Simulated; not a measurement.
# La2S2F2, r2SCAN with spin-orbit coupling: a self-consistent calculation at fixed positions

Program: an electronic-structure code (development build), plane waves with its own PAW datasets. The cell matches entry 1521890 of the Crystallography Open Database, at 1.047 times its volume per atom.

## Input

Lengths are in Å, energies in eV and positions fractional. Keys for the starting density, mixing and convergence are left out.

```yaml
crystal:
  lattice:
    - [4.106549, 0.0, 0.0]
    - [0.0, 4.106549, 0.0]
    - [0.0, 0.0, 7.112785]
  atoms:
    - { symbol: La, position: [0.25, 0.25, 0.23005] }
    - { symbol: La, position: [0.75, 0.75, 0.76995] }
    - { symbol: S, position: [0.25, 0.25, 0.6504] }
    - { symbol: S, position: [0.75, 0.75, 0.3496] }
    - { symbol: F, position: [0.75, 0.25, 0.0] }
    - { symbol: F, position: [0.25, 0.75, 0.0] }
kpoints:
  mp_grid: { grid: [5, 5, 3], shift: [0.0, 0.0, 0.5] }
magnetization:
  noncollinear: true
  spin_orbit: true
scf:
  occupations: { method: fermi_dirac }
hamiltonian:
  pseudopotentials: { kind: paw_fr }
  xc: r2scan
total_charge: 1
basis:
  ecutwfc: 500
```

## Result

- Free energy: -15954.6964 eV per cell, -2659.1161 eV per atom (its zero depends on the PAW datasets)
- Energy extrapolated to zero smearing: -15954.6304 eV per cell
- Valence electrons: 47
- k-points at the start of the run: 12
- Spin: spinor wavefunctions, with every site's spin moment under 0.01 μB

Electrons near each atom are the smooth valence density's integral over a sphere (radii in Å: La 1.40, S 1.32, F 0.96). The spheres may overlap, only waves up to 11 Å⁻¹ are summed, and the values aren't ionic charges.

| Atom | Electrons |
|---|---|
| La 1 | 7.95 |
| La 2 | 7.95 |
| S 3 | 5.22 |
| S 4 | 5.22 |
| F 5 | 6.71 |
| F 6 | 6.71 |

Long-wave Fourier components of the smooth valence density, as its integral over the cell times exp(-iG·r), in electrons:

| h k l | d, Å | Re | Im |
|---|---|---|---|
| 0 0 1 | 7.113 | 9.52 | 0.00 |
| 0 0 2 | 3.556 | -0.04 | 0.00 |
| 0 1 1 | 3.556 | -4.55 | 0.00 |
| 0 1 -1 | 3.556 | 4.55 | 0.00 |
| 1 0 1 | 3.556 | -4.55 | 0.00 |
| 1 0 -1 | 3.556 | 4.55 | 0.00 |
| 1 1 0 | 2.904 | -1.61 | 0.00 |
| 1 -1 0 | 2.904 | 1.61 | 0.00 |
| 0 1 2 | 2.688 | -5.61 | 0.00 |
| 0 1 -2 | 2.688 | 5.61 | 0.00 |
| 1 0 2 | 2.688 | -5.61 | 0.00 |
| 1 0 -2 | 2.688 | 5.61 | 0.00 |
| 1 1 1 | 2.688 | 12.0 | 0.00 |
| 1 1 -1 | 2.688 | 12.0 | 0.00 |

This state isn't known to be the ground state.
